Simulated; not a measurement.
# Cl8I3Sb, a composed functional: a self-consistent calculation at fixed positions

Program: an electronic-structure code (development build), plane waves with its own PAW datasets. The cell is a crystal's, with a point defect. It was generated, and needn't be a real material.

## Input

Lengths are in Å, energies in eV and positions fractional. Keys for the starting density, mixing and convergence are left out.

```yaml
crystal:
  lattice:
    - [7.081384, 0.026166, 0.014766]
    - [1.066278, 6.803089, -0.089061]
    - [0.987664, -0.01924, 7.435681]
  atoms:
    - { symbol: Cl, position: [0.501547, 0.241006, 0.921959] }
    - { symbol: I, position: [0.498662, 0.750769, 0.07526] }
    - { symbol: Cl, position: [0.8161, 0.219814, 0.512325] }
    - { symbol: Cl, position: [0.168471, 0.779996, 0.498686] }
    - { symbol: Cl, position: [0.720896, 0.697767, 0.433008] }
    - { symbol: Cl, position: [0.283703, 0.307294, 0.561608] }
    - { symbol: Sb, position: [0.010517, 0.512328, 0.512225] }
    - { symbol: Cl, position: [0.002367, 2.0e-05, 0.012116] }
    - { symbol: I, position: [0.665577, 0.232756, 0.162723] }
    - { symbol: I, position: [0.325986, 0.778451, 0.830814] }
    - { symbol: Cl, position: [0.107208, 0.468123, 0.207591] }
    - { symbol: Cl, position: [0.88761, 0.554094, 0.801423] }
kpoints:
  mp_grid: { grid: [3, 3, 3], shift: [0.0, 0.5, 0.0] }
magnetization:
  spin_polarized: false
scf:
  occupations: { method: fermi_dirac }
  lower_state_search: "off"
hamiltonian:
  pseudopotentials: { kind: paw }
  xc: { exchange: { pbe: 0.3, b88: 0.7 }, correlation: lyp }
basis:
  ecutwfc: 420
```

## Result

- Free energy: -37736.0897 eV per cell, -3144.6741 eV per atom (its zero depends on the PAW datasets)
- Energy extrapolated to zero smearing: -37736.0820 eV per cell
- Valence electrons: 122
- k-points at the start of the run: 14
- Spin: not polarised

Electrons near each atom are the smooth valence density's integral over a sphere (radii in Å: Cl 1.28, I 1.40, Sb 1.40). The spheres may overlap, only waves up to 11 Å⁻¹ are summed, and the values aren't ionic charges.

| Atom | Electrons |
|---|---|
| Cl 1 | 6.23 |
| I 2 | 15.29 |
| Cl 3 | 6.15 |
| Cl 4 | 6.29 |
| Cl 5 | 6.24 |
| Cl 6 | 6.27 |
| Sb 7 | 13.44 |
| Cl 8 | 6.07 |
| I 9 | 14.99 |
| I 10 | 15.21 |
| Cl 11 | 6.27 |
| Cl 12 | 6.30 |

Long-wave Fourier components of the smooth valence density, as the integral over the cell of the density times exp(-iG·r), in electrons:

| h k l | d, Å | Re | Im |
|---|---|---|---|
| 0 0 1 | 7.433 | 7.13 | -3.07 |
| 1 0 0 | 6.928 | -3.88 | -0.92 |
| 0 1 0 | 6.799 | -15.7 | 10.7 |
| 1 0 1 | 5.447 | -13.1 | 5.46 |
| 1 1 0 | 5.292 | 6.62 | -5.59 |
| 0 1 -1 | 5.058 | 30.6 | 6.27 |
| 0 1 1 | 4.976 | 4.93 | 6.32 |
| 1 0 -1 | 4.758 | -46.9 | -3.59 |
| 1 -1 0 | 4.507 | -34.5 | 5.50 |
| 1 1 1 | 4.507 | 29.0 | -10.2 |
| 1 1 -1 | 4.139 | 14.1 | -8.30 |
| 1 -1 1 | 4.034 | 7.49 | 4.34 |
| 0 0 2 | 3.716 | 19.7 | -8.55 |
| 1 -1 -1 | 3.696 | -5.89 | 7.47 |

This state isn't known to be the ground state.
